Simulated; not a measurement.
# Sr2NiO2, PBE0: a self-consistent calculation at fixed positions

Program: an electronic-structure code (development build), plane waves with its own PAW datasets. The cell is a known structure type with other elements put in, then strained and with its atoms displaced. It was generated, and needn't be a real material.

## Input

Lengths are in Å, energies in eV and positions fractional. Keys for the starting density, mixing and convergence are left out.

```yaml
crystal:
  lattice:
    - [0.01926, 3.881899, -0.005746]
    - [3.883799, 0.01926, -0.004727]
    - [1.959206, 1.95991, -6.11221]
  atoms:
    - { symbol: Sr, position: [0.688052, 0.669211, 0.708052] }
    - { symbol: Sr, position: [0.308347, 0.341573, 0.342357] }
    - { symbol: Ni, position: [0.993757, 0.972297, 0.015682], spin: 2.0 }
    - { symbol: O, position: [0.874472, 0.854936, 0.259233] }
    - { symbol: O, position: [0.145413, 0.108, 0.768006] }
kpoints:
  mp_grid: { grid: [3, 3, 2], shift: [0, 0, 0] }
magnetization:
  spin_polarized: true
scf:
  occupations: { method: cold, width: 0.1335 }
hamiltonian:
  pseudopotentials: { kind: paw }
  xc: pbe0
basis:
  ecutwfc: 420
```

## Result

The hybrid ran on the mesh above. Its density was then corrected to a 5×5×3 mesh, by adding the change that a PBE run showed between the two meshes.

- Free energy: -14065.9803 eV per cell, -2813.1961 eV per atom (its zero depends on the PAW datasets)
- Energy extrapolated to zero smearing: -14065.9803 eV per cell
- Valence electrons: 50
- k-points at the start of the run: 10
- Spin: collinear, with every site's spin moment under 0.01 μB

Electrons near each atom are the smooth valence density's integral over a sphere (radii in Å: Sr 1.40, Ni 1.38, O 0.95). The spheres may overlap, only waves up to 11 Å⁻¹ are summed, and the values aren't ionic charges.

| Atom | Electrons |
|---|---|
| Sr 1 | 8.05 |
| Sr 2 | 8.03 |
| Ni 3 | 20.64 |
| O 4 | 5.98 |
| O 5 | 5.94 |

Long-wave Fourier components of the smooth valence density, as its integral over the cell times exp(-iG·r), in electrons:

| h k l | d, Å | Re | Im |
|---|---|---|---|
| 0 0 1 | 6.107 | 10.7 | -0.66 |
| 0 1 1 | 3.704 | 15.8 | 2.64 |
| 1 0 1 | 3.703 | 14.7 | -0.83 |
| 0 1 0 | 3.698 | 15.8 | 3.62 |
| 1 0 0 | 3.696 | 17.3 | 0.13 |
| 0 0 2 | 3.054 | -1.49 | 0.82 |
| 1 0 2 | 2.814 | 15.4 | -3.21 |
| 0 1 2 | 2.814 | 15.3 | -2.85 |
| 0 1 -1 | 2.807 | 15.1 | 3.40 |
| 1 0 -1 | 2.805 | 15.0 | 3.12 |
| 1 1 1 | 2.759 | 29.4 | -0.21 |
| 1 -1 0 | 2.732 | 29.2 | -2.88 |
| 1 1 2 | 2.518 | 11.8 | 0.58 |
| 1 1 0 | 2.511 | 6.85 | 2.65 |

This state isn't known to be the ground state.
